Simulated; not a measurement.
# La3Mg3Au3, r2SCAN: a self-consistent calculation at fixed positions

Program: an electronic-structure code (development build), plane waves with its own PAW datasets. The cell is strained, with displaced atoms. It was generated, and needn't be a real material.

## Input

Lengths are in Å, energies in eV and positions fractional. Keys for the starting density, mixing and convergence are left out.

```yaml
crystal:
  lattice:
    - [7.724381, 0.016145, -0.151999]
    - [-3.848208, 6.668249, 0.082123]
    - [-0.082937, 0.003858, 4.254172]
  atoms:
    - { symbol: La, position: [0.588626, 0.002309, 0.008983] }
    - { symbol: La, position: [0.40986, 0.417689, 0.990505] }
    - { symbol: La, position: [0.996275, 0.581028, 0.004559] }
    - { symbol: Mg, position: [0.236747, 0.988147, 0.494365] }
    - { symbol: Mg, position: [0.770042, 0.765308, 0.515422] }
    - { symbol: Mg, position: [0.001567, 0.244682, 0.515004] }
    - { symbol: Au, position: [0.326574, 0.66472, 0.489501] }
    - { symbol: Au, position: [0.664244, 0.33413, 0.499825] }
    - { symbol: Au, position: [0.003961, 7.0e-06, 0.005614] }
kpoints:
  mp_grid: { grid: [3, 3, 4], shift: [0.0, 0.5, 0.0] }
magnetization:
  spin_polarized: false
scf:
  occupations: { method: fermi_dirac, width: 0.1063 }
  lower_state_search: "off"
hamiltonian:
  pseudopotentials: { kind: paw }
  xc: r2scan
basis:
  ecutwfc: 500
```

## Result

- Free energy: -64070.1093 eV per cell, -7118.9010 eV per atom (its zero depends on the PAW datasets)
- Energy extrapolated to zero smearing: -64069.9771 eV per cell
- Valence electrons: 120
- k-points at the start of the run: 19
- Spin: not polarised

Electrons near each atom are the smooth valence density's integral over a sphere (radii in Å: La 1.40, Mg 1.40, Au 1.40). The spheres may overlap, only waves up to 11 Å⁻¹ are summed, and the values aren't ionic charges.

| Atom | Electrons |
|---|---|
| La 1 | 8.19 |
| La 2 | 8.20 |
| La 3 | 8.21 |
| Mg 4 | 9.01 |
| Mg 5 | 9.00 |
| Mg 6 | 9.01 |
| Au 7 | 17.97 |
| Au 8 | 17.96 |
| Au 9 | 17.97 |

Long-wave Fourier components of the smooth valence density, as its integral over the cell times exp(-iG·r), in electrons:

| h k l | d, Å | Re | Im |
|---|---|---|---|
| 1 0 0 | 6.696 | 5.46 | -0.91 |
| 0 1 0 | 6.676 | 3.60 | 0.40 |
| 1 -1 0 | 6.671 | 3.23 | -0.64 |
| 0 0 1 | 4.252 | -20.3 | -0.42 |
| 1 1 0 | 3.863 | 28.9 | -2.64 |
| 2 -1 0 | 3.860 | 29.1 | 4.46 |
| 1 -2 0 | 3.849 | 27.3 | -4.60 |
| 1 0 -1 | 3.644 | 15.5 | -0.34 |
| 1 -1 -1 | 3.643 | 15.7 | -0.88 |
| 0 1 1 | 3.589 | 15.7 | -1.18 |
| 0 1 -1 | 3.583 | 13.7 | 0.04 |
| 1 0 1 | 3.537 | 12.3 | 0.80 |
| 1 -1 1 | 3.530 | 15.0 | 2.02 |
| 2 0 0 | 3.348 | 1.09 | -0.69 |

This state isn't known to be the ground state.
